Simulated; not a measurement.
# Eu2Si2K2S8, PBE: a self-consistent calculation at fixed positions

Program: an electronic-structure code (development build), plane waves with its own PAW datasets. The cell is a known structure type with other elements put in, then strained and with its atoms displaced. It was generated, and needn't be a real material.

## Input

Lengths are in Å, energies in eV and positions fractional. Keys for the starting density, mixing and convergence are left out.

```yaml
crystal:
  lattice:
    - [6.373966, 0.028061, 0.036508]
    - [0.02866, 6.691068, 0.015344]
    - [-2.529009, 0.007566, 8.036868]
  atoms:
    - { symbol: Eu, position: [0.264956, 0.962858, 0.958224] }
    - { symbol: Eu, position: [0.741828, 0.46409, 0.057667] }
    - { symbol: Si, position: [0.715868, 0.003457, 0.815453] }
    - { symbol: Si, position: [0.279125, 0.502896, 0.176684] }
    - { symbol: K, position: [0.232782, 0.974952, 0.43401] }
    - { symbol: K, position: [0.768264, 0.486903, 0.568558] }
    - { symbol: S, position: [0.471607, 0.241773, 0.775725] }
    - { symbol: S, position: [0.53028, 0.733268, 0.238924] }
    - { symbol: S, position: [0.475702, 0.22425, 0.212275] }
    - { symbol: S, position: [0.517813, 0.727968, 0.798804] }
    - { symbol: S, position: [0.910832, 0.002113, 0.652919] }
    - { symbol: S, position: [0.084266, 0.505126, 0.34565] }
    - { symbol: S, position: [0.078475, 0.565121, 0.934378] }
    - { symbol: S, position: [0.923488, 0.050403, 0.062747] }
kpoints:
  mp_grid: { grid: [3, 3, 3], shift: [0.5, 0.0, 0.5] }
magnetization:
  spin_polarized: false
scf:
  occupations: { method: fermi_dirac }
  lower_state_search: "off"
hamiltonian:
  pseudopotentials: { kind: paw }
  xc: pbe
basis:
  ecutwfc: 420
```

## Result

- Free energy: -29102.2672 eV per cell, -2078.7334 eV per atom (its zero depends on the PAW datasets)
- Energy extrapolated to zero smearing: -29101.4372 eV per cell
- Valence electrons: 108
- k-points at the start of the run: 14
- Spin: not polarised

Electrons near each atom are the smooth valence density's integral over a sphere (radii in Å: Eu 1.40, Si 1.40, K 1.40, S 1.32). The spheres may overlap, only waves up to 11 Å⁻¹ are summed, and the values aren't ionic charges.

| Atom | Electrons |
|---|---|
| Eu 1 | 14.72 |
| Eu 2 | 14.71 |
| Si 3 | 4.00 |
| Si 4 | 4.01 |
| K 5 | 7.83 |
| K 6 | 7.83 |
| S 7 | 5.39 |
| S 8 | 5.40 |
| S 9 | 5.40 |
| S 10 | 5.39 |
| S 11 | 5.42 |
| S 12 | 5.41 |
| S 13 | 5.48 |
| S 14 | 5.47 |

Long-wave Fourier components of the smooth valence density, as its integral over the cell times exp(-iG·r), in electrons:

| h k l | d, Å | Re | Im |
|---|---|---|---|
| 0 0 1 | 8.051 | 25.1 | -1.36 |
| 0 1 0 | 6.691 | -0.07 | 1.21 |
| 1 0 0 | 6.091 | -3.87 | -0.05 |
| 1 0 -1 | 5.739 | -0.30 | -0.60 |
| 0 1 1 | 5.157 | -1.43 | 10.4 |
| 0 1 -1 | 5.134 | 2.27 | -10.5 |
| 1 1 0 | 4.526 | 5.84 | -25.3 |
| 1 -1 0 | 4.483 | -6.66 | -25.9 |
| 1 1 -1 | 4.369 | 6.63 | -10.3 |
| 1 -1 -1 | 4.343 | -4.70 | -10.9 |
| 1 0 1 | 4.287 | -6.64 | -0.62 |
| 0 0 2 | 4.026 | 13.6 | -0.97 |
| 1 0 -2 | 3.934 | -10.2 | -0.25 |
| 1 1 1 | 3.625 | 2.04 | -6.53 |

This state isn't known to be the ground state.
